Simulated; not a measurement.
# Fe2Si2Tm, PBE: a self-consistent calculation at fixed positions

Program: an electronic-structure code (development build), plane waves with its own PAW datasets. The cell is a known structure type with other elements put in, then strained and with its atoms displaced. It was generated, and needn't be a real material.

## Input

Lengths are in Å, energies in eV and positions fractional. Keys for the starting density, mixing and convergence are left out.

```yaml
crystal:
  lattice:
    - [-0.004879, 3.841953, 0.033935]
    - [3.911415, -0.004879, -0.034922]
    - [1.999781, 1.873339, -5.011856]
  atoms:
    - { symbol: Fe, position: [0.727684, 0.272463, 0.492747] }
    - { symbol: Fe, position: [0.209057, 0.722182, 0.490358] }
    - { symbol: Si, position: [0.358225, 0.413679, 0.261955] }
    - { symbol: Si, position: [0.573927, 0.638877, 0.706636] }
    - { symbol: Tm, position: [0.947732, 0.992929, 0.022915] }
kpoints:
  mp_grid: { grid: [5, 5, 4], shift: [0.5, 0.5, 0.5] }
magnetization:
  spin_polarized: true
scf:
  occupations: { method: fermi_dirac }
hamiltonian:
  pseudopotentials: { kind: paw }
  xc: pbe
basis:
  ecutwfc: 420
```

## Result

- Free energy: -23146.2720 eV per cell, -4629.2544 eV per atom (its zero depends on the PAW datasets)
- Energy extrapolated to zero smearing: -23146.1107 eV per cell
- Valence electrons: 63
- k-points at the start of the run: 50
- Spin: collinear
- Total spin moment of the cell: about 2.2 μB

Electrons near each atom are the smooth valence density's integral over a sphere (radii in Å: Fe 1.40, Si 1.40, Tm 1.40). The spheres may overlap, only waves up to 11 Å⁻¹ are summed, and the values aren't ionic charges. The spin moments are the program's own, from other spheres that don't overlap.

| Atom | Electrons | Spin moment, μB |
|---|---|---|
| Fe 1 | 16.34 | 0.43 |
| Fe 2 | 16.43 | 0.37 |
| Si 3 | 4.15 | -0.01 |
| Si 4 | 4.05 | -0.01 |
| Tm 5 | 20.86 | 1.45 |

Long-wave Fourier components of the smooth valence density, as its integral over the cell times exp(-iG·r), in electrons:

| h k l | d, Å | Re | Im |
|---|---|---|---|
| 0 0 1 | 5.010 | -9.72 | -4.41 |
| 0 1 1 | 3.666 | 19.8 | -1.32 |
| 0 1 0 | 3.621 | 10.8 | 1.15 |
| 1 0 0 | 3.608 | 15.3 | 5.31 |
| 1 0 1 | 3.566 | 13.9 | 2.28 |
| 1 -1 0 | 2.744 | -5.48 | 0.90 |
| 1 1 1 | 2.737 | -4.44 | -2.05 |
| 0 1 2 | 2.563 | 11.4 | -3.85 |
| 1 0 -1 | 2.543 | 12.5 | 6.40 |
| 0 1 -1 | 2.517 | 17.8 | 2.24 |
| 0 0 2 | 2.505 | 32.5 | -2.03 |
| 1 0 2 | 2.499 | 16.3 | 1.44 |
| 1 -1 -1 | 2.433 | 31.8 | 8.12 |
| 1 1 2 | 2.402 | 31.1 | 7.10 |

This state isn't known to be the ground state. An open f shell has many self-consistent states, and a run often ends in a higher one.
